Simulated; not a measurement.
# NH3, RPBE: a self-consistent calculation at fixed positions

Program: an electronic-structure code (development build), plane waves with its own PAW datasets. The system is an isolated atom, molecule or cluster in a periodic box.

## Input

Lengths are in Å, energies in eV and positions fractional. Keys for the starting density, mixing and convergence are left out.

```yaml
crystal:
  lattice:
    - [11.093567, 0.0, 0.0]
    - [0.0, 11.324201, 0.0]
    - [0.0, 0.0, 11.530415]
  atoms:
    - { symbol: "N", position: [0.527167209, 0.534165546, 0.513870982] }
    - { symbol: H, position: [0.488467174, 0.557385299, 0.434698807] }
    - { symbol: H, position: [0.451816587, 0.536260636, 0.565301193] }
    - { symbol: H, position: [0.548183413, 0.442614701, 0.518145195] }
kpoints:
  mp_grid: { grid: [1, 1, 1], shift: [0.0, 0.0, 0.0] }
magnetization:
  spin_polarized: false
scf:
  occupations: { method: fixed }
  lower_state_search: "off"
hamiltonian:
  pseudopotentials: { kind: paw }
  xc: rpbe
basis:
  ecutwfc: 420
```

## Result

- Free energy: -434.5671 eV per cell, -108.6418 eV per atom (its zero depends on the PAW datasets)
- Valence electrons: 8
- k-points at the start of the run: 1
- Spin: not polarised

Electrons near each atom are the smooth valence density's integral over a sphere (radii in Å: N 1.02, H 0.66). The spheres may overlap, only waves up to 11 Å⁻¹ are summed, and the values aren't ionic charges.

| Atom | Electrons |
|---|---|
| N 1 | 5.35 |
| H 2 | 0.92 |
| H 3 | 0.96 |
| H 4 | 0.89 |

Long-wave Fourier components of the smooth valence density, as its integral over the cell times exp(-iG·r), in electrons:

| h k l | d, Å | Re | Im |
|---|---|---|---|
| 0 0 1 | 11.530 | -7.60 | 0.57 |
| 0 1 0 | 11.324 | -7.49 | 1.34 |
| 1 0 0 | 11.094 | -7.56 | 0.88 |
| 0 1 1 | 8.079 | 7.07 | -1.81 |
| 0 1 -1 | 8.079 | 7.18 | -0.72 |
| 1 0 1 | 7.994 | 7.13 | -1.39 |
| 1 0 -1 | 7.994 | 7.24 | -0.34 |
| 1 1 0 | 7.925 | 7.00 | -2.10 |
| 1 -1 0 | 7.925 | 7.18 | 0.46 |
| 1 1 1 | 6.531 | -6.55 | 2.50 |
| 1 1 -1 | 6.531 | -6.75 | 1.51 |
| 1 -1 1 | 6.531 | -6.83 | 0.11 |
| 1 -1 -1 | 6.531 | -6.83 | -0.90 |
| 0 0 2 | 5.765 | 6.53 | -1.03 |

This state isn't known to be the ground state.
